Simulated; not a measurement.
# Cu2Ba2Te6Y2, a composed functional: a self-consistent calculation at fixed positions

Program: an electronic-structure code (development build), plane waves with its own PAW datasets. The cell is strained, with displaced atoms. It was generated, and needn't be a real material.

## Input

Lengths are in Å, energies in eV and positions fractional. Keys for the starting density, mixing and convergence are left out.

```yaml
crystal:
  lattice:
    - [4.45474, 0.014122, 0.039109]
    - [2.203776, -7.43216, 0.046096]
    - [-0.1003, 0.040742, -11.605177]
  atoms:
    - { symbol: Cu, position: [0.481706, 0.058976, 0.748462] }
    - { symbol: Cu, position: [0.528297, 0.932988, 0.25302] }
    - { symbol: Ba, position: [0.746533, 0.514254, 0.752128] }
    - { symbol: Ba, position: [0.256741, 0.5018, 0.246221] }
    - { symbol: Te, position: [0.370316, 0.283621, 0.924393] }
    - { symbol: Te, position: [0.621346, 0.72589, 0.448567] }
    - { symbol: Te, position: [0.633077, 0.725547, 0.062094] }
    - { symbol: Te, position: [0.372726, 0.274673, 0.5608] }
    - { symbol: "Y", position: [0.991114, 0.009454, 0.992694] }
    - { symbol: "Y", position: [0.982736, 0.000897, 0.503268] }
    - { symbol: Te, position: [0.077608, 0.852252, 0.755436] }
    - { symbol: Te, position: [0.923886, 0.139307, 0.244481] }
kpoints:
  mp_grid: { grid: [4, 3, 2], shift: [0.0, 0.0, 0.5] }
magnetization:
  spin_polarized: false
scf:
  occupations: { method: fermi_dirac }
  lower_state_search: "off"
hamiltonian:
  pseudopotentials: { kind: paw }
  xc: { exchange: r2scan, correlation: pbesol }
basis:
  ecutwfc: 500
```

## Result

- Free energy: -74998.8041 eV per cell, -6249.9003 eV per atom (its zero depends on the PAW datasets)
- Energy extrapolated to zero smearing: -74998.8038 eV per cell
- Valence electrons: 176
- k-points at the start of the run: 12
- Spin: not polarised

Electrons near each atom are the smooth valence density's integral over a sphere (radii in Å: Cu 1.40, Ba 1.40, Te 1.40, Y 1.40). The spheres may overlap, only waves up to 11 Å⁻¹ are summed, and the values aren't ionic charges.

| Atom | Electrons |
|---|---|
| Cu 1 | 18.41 |
| Cu 2 | 18.36 |
| Ba 3 | 7.34 |
| Ba 4 | 7.32 |
| Te 5 | 14.26 |
| Te 6 | 14.23 |
| Te 7 | 14.23 |
| Te 8 | 14.23 |
| Y 9 | 8.70 |
| Y 10 | 8.71 |
| Te 11 | 14.31 |
| Te 12 | 14.27 |

Long-wave Fourier components of the smooth valence density, as its integral over the cell times exp(-iG·r), in electrons:

| h k l | d, Å | Re | Im |
|---|---|---|---|
| 0 0 1 | 11.604 | -0.11 | 2.72 |
| 0 1 0 | 7.439 | 44.3 | 1.68 |
| 0 1 -1 | 6.283 | -13.0 | 0.14 |
| 0 1 1 | 6.242 | 11.5 | -0.49 |
| 0 0 2 | 5.802 | -20.9 | 0.87 |
| 0 1 -2 | 4.591 | -26.6 | 0.23 |
| 0 1 2 | 4.559 | -24.7 | 0.52 |
| 1 0 0 | 4.275 | -31.0 | 1.99 |
| 1 1 0 | 4.260 | -24.5 | 1.72 |
| 1 0 -1 | 4.030 | -15.8 | 0.81 |
| 1 1 -1 | 4.023 | 23.1 | 1.01 |
| 1 0 1 | 3.992 | 20.6 | -0.54 |
| 1 1 1 | 3.975 | -20.3 | -1.08 |
| 0 0 3 | 3.868 | -6.68 | 3.05 |

This state isn't known to be the ground state.
